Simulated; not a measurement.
# MnAlF5, r2SCAN: a self-consistent calculation at fixed positions

Program: an electronic-structure code (development build), plane waves with its own PAW datasets. The cell is a known structure type with other elements put in, then strained and with its atoms displaced. It was generated, and needn't be a real material.

## Input

Lengths are in Å, energies in eV and positions fractional. Keys for the starting density, mixing and convergence are left out.

```yaml
crystal:
  lattice:
    - [0.000484, -0.000609, 3.598335]
    - [3.75396, -3.135058, 1.800204]
    - [3.754258, 3.135995, -1.799192]
  atoms:
    - { symbol: Mn, position: [0.057281, 0.964976, 0.009673] }
    - { symbol: Al, position: [0.039983, 0.496675, 0.488706] }
    - { symbol: F, position: [0.902127, 0.816167, 0.697588] }
    - { symbol: F, position: [0.00558, 0.220567, 0.26172] }
    - { symbol: F, position: [0.509193, 0.470375, 0.546424] }
    - { symbol: F, position: [0.768267, 0.75597, 0.198674] }
    - { symbol: F, position: [0.320431, 0.207733, 0.740737] }
kpoints:
  mp_grid: { grid: [6, 4, 4], shift: [0.5, 0.5, 0.5] }
magnetization:
  spin_polarized: true
scf:
  occupations: { method: fermi_dirac, width: 0.0246 }
hamiltonian:
  pseudopotentials: { kind: paw }
  xc: r2scan
basis:
  ecutwfc: 500
```

## Result

- Free energy: -8500.6451 eV per cell, -1214.3779 eV per atom (its zero depends on the PAW datasets)
- Energy extrapolated to zero smearing: -8500.6451 eV per cell
- Valence electrons: 53
- k-points at the start of the run: 48
- Spin: collinear
- Total spin moment of the cell: about 5.0 μB

Electrons near each atom are the smooth valence density's integral over a sphere (radii in Å: Mn 1.40, Al 1.40, F 0.96). The spheres may overlap, only waves up to 11 Å⁻¹ are summed, and the values aren't ionic charges. The spin moments are the program's own, from other spheres that don't overlap.

| Atom | Electrons | Spin moment, μB |
|---|---|---|
| Mn 1 | 14.41 | 3.86 |
| Al 2 | 5.32 | 0.00 |
| F 3 | 6.81 | 0.05 |
| F 4 | 6.80 | 0.04 |
| F 5 | 6.90 | 0.00 |
| F 6 | 6.83 | 0.05 |
| F 7 | 6.84 | 0.04 |

Long-wave Fourier components of the smooth valence density, as the integral over the cell of the density times exp(-iG·r), in electrons:

| h k l | d, Å | Re | Im |
|---|---|---|---|
| 0 0 1 | 4.813 | 4.06 | 1.08 |
| 0 1 0 | 4.812 | 10.3 | 1.19 |
| 0 1 1 | 3.754 | 17.5 | 4.73 |
| 1 1 0 | 3.245 | 4.22 | 1.24 |
| 1 0 -1 | 3.245 | 6.50 | 3.83 |
| 0 1 -1 | 3.135 | 14.4 | 3.93 |
| 1 1 -1 | 3.121 | 15.6 | -2.30 |
| 1 0 0 | 3.120 | 13.1 | -0.04 |
| 0 0 2 | 2.407 | -4.11 | -9.37 |
| 0 2 0 | 2.406 | -3.98 | 5.33 |
| 1 2 0 | 2.400 | -6.02 | -1.28 |
| 1 1 1 | 2.400 | -6.14 | -3.91 |
| 1 0 -2 | 2.400 | -5.64 | -4.34 |
| 1 -1 -1 | 2.399 | -6.77 | -6.29 |

This state isn't known to be the ground state.
